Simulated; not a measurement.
# Na2Sc2O4, PBEsol: a self-consistent calculation at fixed positions

Program: an electronic-structure code (development build), plane waves with its own PAW datasets. The cell is a known structure type with other elements put in, at an estimated volume, with no exact symmetry. It was generated, and needn't be a real material.

## Input

Lengths are in Å, energies in eV and positions fractional. Keys for the starting density, mixing and convergence are left out.

```yaml
crystal:
  lattice:
    - [4.57351639, 2.69240544, -0.16540345]
    - [-1.57243461, 2.77542053, -0.0396031]
    - [-0.08378232, -1.97698305, 5.50359188]
  atoms:
    - { symbol: Na, position: [0.243599, 0.735638, 0.482769] }
    - { symbol: Na, position: [0.72071, 0.372147, 0.480586] }
    - { symbol: Sc, position: [0.994069, 0.037864, 0.971702] }
    - { symbol: Sc, position: [0.491359, 0.524743, 0.072413] }
    - { symbol: O, position: [0.092023, 0.35156, 0.770563] }
    - { symbol: O, position: [0.661095, 0.825402, 0.79103] }
    - { symbol: O, position: [0.361892, 0.095149, 0.228062] }
    - { symbol: O, position: [0.844341, 0.679597, 0.192388] }
kpoints:
  mp_grid: { grid: [4, 6, 4], shift: [0.5, 0.5, 0.5] }
magnetization:
  spin_polarized: false
scf:
  occupations: { method: fermi_dirac }
  lower_state_search: "off"
hamiltonian:
  pseudopotentials: { kind: paw }
  xc: pbesol
basis:
  ecutwfc: 420
```

## Result

- Free energy: -9428.1799 eV per cell, -1178.5225 eV per atom (its zero depends on the PAW datasets)
- Energy extrapolated to zero smearing: -9428.1799 eV per cell
- Valence electrons: 64
- k-points at the start of the run: 48
- Spin: not polarised

Electrons near each atom are the smooth valence density's integral over a sphere (radii in Å: Na 1.40, Sc 1.40, O 0.95). The spheres may overlap, only waves up to 11 Å⁻¹ are summed, and the values aren't ionic charges.

| Atom | Electrons |
|---|---|
| Na 1 | 8.50 |
| Na 2 | 8.79 |
| Sc 3 | 10.50 |
| Sc 4 | 10.35 |
| O 5 | 5.69 |
| O 6 | 5.68 |
| O 7 | 5.78 |
| O 8 | 5.73 |

Long-wave Fourier components of the smooth valence density, as the integral over the cell of the density times exp(-iG·r), in electrons:

| h k l | d, Å | Re | Im |
|---|---|---|---|
| 0 0 1 | 5.447 | 5.88 | -3.83 |
| 1 0 0 | 5.181 | 0.15 | 1.86 |
| 1 0 -1 | 4.245 | 3.74 | -5.49 |
| 1 0 1 | 3.402 | 0.61 | 8.21 |
| 0 1 -1 | 3.080 | 3.83 | -2.69 |
| 0 1 0 | 3.041 | -4.13 | 3.29 |
| 1 1 -1 | 2.736 | -5.36 | 3.69 |
| 0 0 2 | 2.724 | 6.39 | -0.48 |
| 1 -1 0 | 2.682 | 4.74 | -2.12 |
| 1 0 -2 | 2.662 | 0.65 | -5.90 |
| 2 0 0 | 2.591 | -3.42 | -1.32 |
| 1 -1 1 | 2.567 | 6.05 | 6.81 |
| 1 1 0 | 2.567 | 6.51 | -6.49 |
| 2 0 -1 | 2.567 | 6.85 | 2.19 |

This state isn't known to be the ground state.
